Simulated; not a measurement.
# Yb2Eu4Ga6, r2SCAN: a self-consistent calculation at fixed positions

Program: an electronic-structure code (development build), plane waves with its own PAW datasets. The cell is a known structure type with other elements put in, at an estimated volume. It was generated, and needn't be a real material.

## Input

Lengths are in Å, energies in eV and positions fractional. Keys for the starting density, mixing and convergence are left out.

```yaml
crystal:
  lattice:
    - [5.77581, 0.0, 0.0]
    - [-2.887905, 5.002003, 0.0]
    - [0.0, 0.0, 8.840036]
  atoms:
    - { symbol: Yb, position: [0.0, 0.0, 0.0] }
    - { symbol: Yb, position: [0.0, 0.0, 0.5] }
    - { symbol: Eu, position: [0.66667, 0.33333, 0.55235] }
    - { symbol: Eu, position: [0.33334, 0.66667, 0.05235] }
    - { symbol: Eu, position: [0.66667, 0.33333, 0.94765] }
    - { symbol: Eu, position: [0.33333, 0.66666, 0.44765] }
    - { symbol: Ga, position: [0.3178, 0.1589, 0.25] }
    - { symbol: Ga, position: [0.1589, 0.3178, 0.75] }
    - { symbol: Ga, position: [0.8411, 0.1589, 0.25] }
    - { symbol: Ga, position: [0.6822, 0.8411, 0.75] }
    - { symbol: Ga, position: [0.8411, 0.6822, 0.25] }
    - { symbol: Ga, position: [0.1589, 0.8411, 0.75] }
kpoints:
  mp_grid: { grid: [4, 4, 2], shift: [0.0, 0.0, 0.5] }
magnetization:
  spin_polarized: false
scf:
  occupations: { method: cold, width: 0.0588 }
  lower_state_search: standard
hamiltonian:
  pseudopotentials: { kind: paw }
  xc: r2scan
basis:
  ecutwfc: 500
```

## Result

- Free energy: -85448.5039 eV per cell, -7120.7087 eV per atom (its zero depends on the PAW datasets)
- Energy extrapolated to zero smearing: -85448.5011 eV per cell
- Valence electrons: 194
- k-points at the start of the run: 4
- Spin: not polarised

Electrons near each atom are the smooth valence density's integral over a sphere (radii in Å: Yb 1.40, Eu 1.40, Ga 1.40). The spheres may overlap, only waves up to 11 Å⁻¹ are summed, and the values aren't ionic charges.

| Atom | Electrons |
|---|---|
| Yb 1 | 22.39 |
| Yb 2 | 22.39 |
| Eu 3 | 14.76 |
| Eu 4 | 14.76 |
| Eu 5 | 14.76 |
| Eu 6 | 14.76 |
| Ga 7 | 12.18 |
| Ga 8 | 12.18 |
| Ga 9 | 12.18 |
| Ga 10 | 12.18 |
| Ga 11 | 12.18 |
| Ga 12 | 12.18 |

Long-wave Fourier components of the smooth valence density, as its integral over the cell times exp(-iG·r), in electrons:

| h k l | d, Å | Re | Im |
|---|---|---|---|
| 0 1 0 | 5.002 | 29.5 | 0.00 |
| 1 0 0 | 5.002 | 29.5 | 0.00 |
| 1 -1 0 | 5.002 | 29.5 | 0.00 |
| 0 0 2 | 4.420 | 14.5 | 0.00 |
| 1 0 1 | 4.353 | 2.81 | 0.00 |
| 1 0 -1 | 4.353 | -2.81 | 0.00 |
| 1 -1 1 | 4.353 | -2.81 | 0.00 |
| 1 -1 -1 | 4.353 | 2.81 | 0.00 |
| 0 1 1 | 4.353 | -2.81 | 0.00 |
| 0 1 -1 | 4.353 | 2.81 | 0.00 |
| 0 1 2 | 3.312 | 5.34 | 0.00 |
| 0 1 -2 | 3.312 | 5.34 | 0.00 |
| 1 0 2 | 3.312 | 5.34 | 0.00 |
| 1 0 -2 | 3.312 | 5.34 | 0.00 |

This state isn't known to be the ground state.
